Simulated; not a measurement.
# F12Bi2AlS, a composed functional: a self-consistent calculation at fixed positions

Program: an electronic-structure code (development build), plane waves with its own PAW datasets. The cell is a crystal's, with a point defect. It was generated, and needn't be a real material.

## Input

Lengths are in Å, energies in eV and positions fractional. Keys for the starting density, mixing and convergence are left out.

```yaml
crystal:
  lattice:
    - [5.13577, 0.017637, -0.046758]
    - [2.330787, 5.022817, -0.060167]
    - [0.094588, 2.205936, 8.547477]
  atoms:
    - { symbol: F, position: [0.3332, 0.236938, 0.241476] }
    - { symbol: F, position: [0.68741, 0.753745, 0.76623] }
    - { symbol: F, position: [0.10879, 0.809653, 0.295189] }
    - { symbol: F, position: [0.86743, 0.240729, 0.730325] }
    - { symbol: F, position: [0.664602, 0.773549, 0.117686] }
    - { symbol: F, position: [0.293756, 0.269795, 0.846371] }
    - { symbol: F, position: [0.768266, 0.236018, 0.361224] }
    - { symbol: F, position: [0.247549, 0.73704, 0.63732] }
    - { symbol: Bi, position: [0.695644, 0.056385, 0.1967] }
    - { symbol: Bi, position: [0.217783, 0.992115, 0.778355] }
    - { symbol: F, position: [0.674326, 0.746195, 0.422333] }
    - { symbol: F, position: [0.30696, 0.22787, 0.587574] }
    - { symbol: F, position: [0.808756, 0.220377, 0.030833] }
    - { symbol: F, position: [0.185433, 0.794695, 0.964126] }
    - { symbol: Al, position: [0.478498, 0.489703, 0.524519] }
    - { symbol: S, position: [0.19512, 0.050911, 0.460358] }
kpoints:
  mp_grid: { grid: [4, 4, 2], shift: [0.5, 0.0, 0.0] }
magnetization:
  spin_polarized: false
scf:
  occupations: { method: fermi_dirac }
  lower_state_search: "off"
hamiltonian:
  pseudopotentials: { kind: paw }
  xc: { exchange: rpw86, correlation: pbe }
basis:
  ecutwfc: 420
```

## Result

- Free energy: -36194.4138 eV per cell, -2262.1509 eV per atom (its zero depends on the PAW datasets)
- Energy extrapolated to zero smearing: -36194.3352 eV per cell
- Valence electrons: 123
- k-points at the start of the run: 16
- Spin: not polarised

Electrons near each atom are the smooth valence density's integral over a sphere (radii in Å: F 0.96, Bi 1.40, Al 1.40, S 1.32). The spheres may overlap, only waves up to 11 Å⁻¹ are summed, and the values aren't ionic charges.

| Atom | Electrons |
|---|---|
| F 1 | 6.84 |
| F 2 | 6.63 |
| F 3 | 6.71 |
| F 4 | 6.93 |
| F 5 | 6.73 |
| F 6 | 6.74 |
| F 7 | 6.74 |
| F 8 | 6.82 |
| Bi 9 | 14.05 |
| Bi 10 | 14.20 |
| F 11 | 6.68 |
| F 12 | 6.81 |
| F 13 | 6.84 |
| F 14 | 6.80 |
| Al 15 | 2.07 |
| S 16 | 5.34 |

Long-wave Fourier components of the smooth valence density, as its integral over the cell times exp(-iG·r), in electrons:

| h k l | d, Å | Re | Im |
|---|---|---|---|
| 0 0 1 | 8.565 | -0.47 | 1.33 |
| 0 1 0 | 4.865 | 31.2 | -4.83 |
| 0 1 1 | 4.754 | 2.87 | -3.58 |
| 1 0 0 | 4.627 | -2.09 | -3.95 |
| 1 1 0 | 4.455 | 4.12 | -5.52 |
| 0 0 2 | 4.282 | -22.9 | 0.90 |
| 1 0 -1 | 4.258 | -22.8 | 0.89 |
| 1 1 1 | 4.168 | 26.1 | 5.64 |
| 1 0 1 | 3.906 | 25.1 | 11.5 |
| 0 1 -1 | 3.849 | 5.03 | 3.45 |
| 1 1 -1 | 3.767 | -18.9 | 4.32 |
| 0 1 2 | 3.688 | -12.8 | 4.80 |
| 1 0 -2 | 3.317 | -4.28 | -5.21 |
| 1 1 2 | 3.296 | 11.8 | -0.08 |

This state isn't known to be the ground state.
